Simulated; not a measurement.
# Te2Ni6O12, PBE +U: a self-consistent calculation at fixed positions

Program: an electronic-structure code (development build), plane waves with its own PAW datasets. The cell matches entry 2211031 of the Crystallography Open Database, at 1.001 times its volume per atom.

## Input

Lengths are in Å, energies in eV and positions fractional. Keys for the starting density, mixing and convergence are left out.

```yaml
crystal:
  lattice:
    - [5.11027069, 2.95040684, 9.18082182]
    - [-2.55513535, 1.47520342, 4.59041091]
    - [0.0, -2.95041684, 4.59041091]
  atoms:
    - { symbol: Te, position: [0.354235, 0.70857, 0.70847] }
    - { symbol: Te, position: [0.854235, 0.70857, 0.70847] }
    - { symbol: Ni, position: [0.253275, 0.50665, 0.50655] }
    - { symbol: Ni, position: [0.753275, 0.50665, 0.50655] }
    - { symbol: Ni, position: [0.1072, 0.2144, 0.2144] }
    - { symbol: Ni, position: [0.6072, 0.2144, 0.2144] }
    - { symbol: Ni, position: [0.00636, 0.01262, 0.01272] }
    - { symbol: Ni, position: [0.50636, 0.01262, 0.01272] }
    - { symbol: O, position: [0.45715, 0.3246, 0.6146] }
    - { symbol: O, position: [0.95715, 0.3246, 0.6146] }
    - { symbol: O, position: [0.3073, 0.9143, 0.3246] }
    - { symbol: O, position: [0.8073, 0.9143, 0.3246] }
    - { symbol: O, position: [0.1623, 0.6146, 0.9143] }
    - { symbol: O, position: [0.6623, 0.6146, 0.9143] }
    - { symbol: O, position: [0.21915, 0.087, 0.8106] }
    - { symbol: O, position: [0.71915, 0.087, 0.8106] }
    - { symbol: O, position: [0.4053, 0.4383, 0.087] }
    - { symbol: O, position: [0.9053, 0.4383, 0.087] }
    - { symbol: O, position: [0.0435, 0.8106, 0.4383] }
    - { symbol: O, position: [0.5435, 0.8106, 0.4383] }
kpoints:
  mp_grid: { grid: [2, 4, 4], shift: [0.0, 0.5, 0.5] }
magnetization:
  spin_polarized: true
scf:
  occupations: { method: fermi_dirac }
hamiltonian:
  pseudopotentials: { kind: paw }
  xc: pbe
  hubbard:
    projectors: all-electron-ortho-atomic
    sites: [{ species: Ni, l: d, u_eff: 1.82 }]
basis:
  ecutwfc: 420
```

## Result

- Free energy: -55790.7939 eV per cell, -2789.5397 eV per atom (its zero depends on the PAW datasets)
- Energy extrapolated to zero smearing: -55790.7937 eV per cell
- Valence electrons: 212
- k-points at the start of the run: 16
- Spin: collinear

Electrons near each atom are the smooth valence density's integral over a sphere (radii in Å: Te 1.40, Ni 1.38, O 0.95). The spheres may overlap, only waves up to 11 Å⁻¹ are summed, and the values aren't ionic charges. The spin moments are the program's own, from other spheres that don't overlap.

| Atom | Electrons | Spin moment, μB |
|---|---|---|
| Te 1 | 15.27 | 0.01 |
| Te 2 | 15.27 | 0.01 |
| Ni 3 | 17.62 | 1.56 |
| Ni 4 | 17.62 | 1.56 |
| Ni 5 | 17.50 | 1.59 |
| Ni 6 | 17.50 | 1.59 |
| Ni 7 | 17.79 | -1.53 |
| Ni 8 | 17.79 | -1.53 |
| O 9 | 5.75 | 0.07 |
| O 10 | 5.75 | 0.07 |
| O 11 | 5.75 | 0.07 |
| O 12 | 5.75 | 0.07 |
| O 13 | 5.75 | 0.07 |
| O 14 | 5.75 | 0.07 |
| O 15 | 5.75 | 0.03 |
| O 16 | 5.75 | 0.03 |
| O 17 | 5.75 | 0.03 |
| O 18 | 5.75 | 0.03 |
| O 19 | 5.75 | 0.03 |
| O 20 | 5.75 | 0.03 |

Long-wave Fourier components of the smooth valence density, as its integral over the cell times exp(-iG·r), in electrons:

| h k l | d, Å | Re | Im |
|---|---|---|---|
| 2 1 1 | 4.590 | -0.04 | 1.96 |
| 0 1 0 | 4.213 | 0.30 | -5.40 |
| 2 0 0 | 4.213 | 0.29 | -5.44 |
| 0 0 1 | 4.213 | 0.29 | -5.44 |
| 2 0 1 | 3.723 | 11.6 | -37.1 |
| 0 1 1 | 3.723 | 11.6 | -37.1 |
| 2 1 0 | 3.723 | 11.6 | -37.1 |
| 2 1 2 | 2.717 | 69.4 | 19.0 |
| 2 2 1 | 2.717 | 69.4 | 19.0 |
| 4 1 1 | 2.717 | 69.4 | 19.0 |
| 2 -1 0 | 2.555 | 67.7 | -0.52 |
| 0 1 -1 | 2.555 | 67.7 | -0.54 |
| 2 0 -1 | 2.555 | 67.7 | 0.53 |
| 2 2 2 | 2.338 | 7.62 | -10.6 |

This state isn't known to be the ground state.
